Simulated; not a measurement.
# C2Cl12Si2, PBE: a self-consistent calculation at fixed positions

Program: an electronic-structure code (development build), plane waves with its own PAW datasets. The cell is a slab in vacuum. It was generated, and needn't be a real material.

## Input

Lengths are in Å, energies in eV and positions fractional. Keys for the starting density, mixing and convergence are left out.

```yaml
crystal:
  lattice:
    - [7.076023, 0.0, 0.0]
    - [-0.033036, -8.301118, 0.0]
    - [0.0, 0.0, 21.058328]
  atoms:
    - { symbol: C, position: [0.247088, 0.549077, 0.364254] }
    - { symbol: C, position: [0.762793, 0.690845, 0.086332] }
    - { symbol: Cl, position: [0.205064, 0.130727, 0.346087] }
    - { symbol: Cl, position: [0.816437, 0.828843, 0.248591] }
    - { symbol: Cl, position: [0.811722, 0.10724, 0.108153] }
    - { symbol: Cl, position: [0.198259, 0.414534, 0.207771] }
    - { symbol: Cl, position: [0.034429, 0.572606, 0.372827] }
    - { symbol: Cl, position: [0.976278, 0.672954, 0.08176] }
    - { symbol: Cl, position: [0.650944, 0.329679, 0.294155] }
    - { symbol: Cl, position: [0.366407, 0.915155, 0.157551] }
    - { symbol: Si, position: [0.322471, 0.347667, 0.303656] }
    - { symbol: Si, position: [0.685191, 0.891453, 0.152305] }
    - { symbol: Cl, position: [0.316856, 0.314337, 0.038734] }
    - { symbol: Cl, position: [0.689049, 0.538446, 0.112832] }
    - { symbol: Cl, position: [0.690802, 0.720382, 0.022717] }
    - { symbol: Cl, position: [0.322358, 0.702361, 0.3411] }
kpoints:
  mp_grid: { grid: [3, 2, 1], shift: [0.0, 0.5, 0.0] }
magnetization:
  spin_polarized: false
scf:
  occupations: { method: fermi_dirac }
  lower_state_search: "off"
hamiltonian:
  pseudopotentials: { kind: paw }
  xc: pbe
basis:
  ecutwfc: 420
```

## Result

- Free energy: -14725.0221 eV per cell, -920.3139 eV per atom (its zero depends on the PAW datasets)
- Energy extrapolated to zero smearing: -14724.8569 eV per cell
- Valence electrons: 100
- k-points at the start of the run: 3
- Spin: not polarised

Electrons near each atom are the smooth valence density's integral over a sphere (radii in Å: C 1.06, Cl 1.28, Si 1.40). The spheres may overlap, only waves up to 11 Å⁻¹ are summed, and the values aren't ionic charges.

| Atom | Electrons |
|---|---|
| C 1 | 4.79 |
| C 2 | 5.62 |
| Cl 3 | 6.18 |
| Cl 4 | 6.15 |
| Cl 5 | 6.15 |
| Cl 6 | 6.10 |
| Cl 7 | 6.71 |
| Cl 8 | 6.83 |
| Cl 9 | 6.10 |
| Cl 10 | 6.13 |
| Si 11 | 3.24 |
| Si 12 | 3.25 |
| Cl 13 | 5.96 |
| Cl 14 | 6.92 |
| Cl 15 | 6.97 |
| Cl 16 | 6.85 |

Long-wave Fourier components of the smooth valence density, as its integral over the cell times exp(-iG·r), in electrons:

| h k l | d, Å | Re | Im |
|---|---|---|---|
| 0 0 1 | 21.058 | 23.4 | -69.0 |
| 0 0 2 | 10.529 | -10.4 | -11.7 |
| 0 1 0 | 8.301 | -15.1 | 11.3 |
| 0 1 1 | 7.723 | 6.52 | 16.0 |
| 0 1 -1 | 7.723 | -4.31 | -1.27 |
| 1 0 0 | 7.076 | 0.92 | -0.13 |
| 0 0 3 | 7.019 | 17.2 | -21.0 |
| 1 0 1 | 6.707 | -6.96 | 17.9 |
| 1 0 -1 | 6.707 | -0.50 | 19.8 |
| 0 1 2 | 6.519 | 4.12 | -2.14 |
| 0 1 -2 | 6.519 | -9.54 | 12.2 |
| 1 0 2 | 5.873 | 23.3 | 9.49 |
| 1 0 -2 | 5.873 | -21.2 | 4.44 |
| 1 -1 0 | 5.396 | 10.7 | 0.06 |

This state isn't known to be the ground state.
